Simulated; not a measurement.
# LuO3Co, r2SCAN: a self-consistent calculation at fixed positions

Program: an electronic-structure code (development build), plane waves with its own PAW datasets. The cell is a known structure type with other elements put in, then strained and with its atoms displaced. It was generated, and needn't be a real material.

## Input

Lengths are in Å, energies in eV and positions fractional. Keys for the starting density, mixing and convergence are left out.

```yaml
crystal:
  lattice:
    - [3.683141, -0.034247, -0.087365]
    - [-0.034247, 3.674592, -0.074026]
    - [-0.087365, -0.074026, 3.521231]
  atoms:
    - { symbol: Lu, position: [0.998239, 0.014838, 0.991255] }
    - { symbol: O, position: [0.520256, 0.495279, 0.015123] }
    - { symbol: O, position: [0.00752, 0.520671, 0.482345] }
    - { symbol: O, position: [0.527901, 0.983629, 0.504426] }
    - { symbol: Co, position: [0.47143, 0.475129, 0.486694] }
kpoints:
  mp_grid: { grid: [5, 5, 5], shift: [0.0, 0.5, 0.0] }
magnetization:
  spin_polarized: false
scf:
  occupations: { method: fermi_dirac, width: 0.0307 }
  lower_state_search: "off"
hamiltonian:
  pseudopotentials: { kind: paw }
  xc: r2scan
basis:
  ecutwfc: 500
```

## Result

- Free energy: -21583.9229 eV per cell, -4316.7846 eV per atom (its zero depends on the PAW datasets)
- Energy extrapolated to zero smearing: -21583.9229 eV per cell
- Valence electrons: 60
- k-points at the start of the run: 63
- Spin: not polarised

Electrons near each atom are the smooth valence density's integral over a sphere (radii in Å: Lu 1.40, O 0.95, Co 1.39). The spheres may overlap, only waves up to 11 Å⁻¹ are summed, and the values aren't ionic charges.

| Atom | Electrons |
|---|---|
| Lu 1 | 22.74 |
| O 2 | 5.91 |
| O 3 | 5.86 |
| O 4 | 5.82 |
| Co 5 | 19.21 |

Long-wave Fourier components of the smooth valence density, as its integral over the cell times exp(-iG·r), in electrons:

| h k l | d, Å | Re | Im |
|---|---|---|---|
| 1 0 0 | 3.679 | 0.70 | -0.93 |
| 0 1 0 | 3.672 | 0.47 | -2.88 |
| 0 0 1 | 3.516 | 0.40 | -0.96 |
| 1 -1 0 | 2.626 | 23.3 | 2.08 |
| 1 0 -1 | 2.607 | 23.1 | 0.64 |
| 0 1 -1 | 2.594 | 22.8 | -3.49 |
| 1 1 0 | 2.573 | 22.3 | 3.17 |
| 0 1 1 | 2.488 | 22.1 | 1.99 |
| 1 0 1 | 2.482 | 22.0 | 3.77 |
| 1 1 -1 | 2.143 | 13.4 | -5.55 |
| 1 -1 -1 | 2.109 | 13.0 | 0.14 |
| 1 -1 1 | 2.099 | 12.6 | -0.19 |
| 1 1 1 | 2.016 | 13.1 | -5.44 |
| 2 0 0 | 1.840 | 27.6 | 1.52 |

This state isn't known to be the ground state.
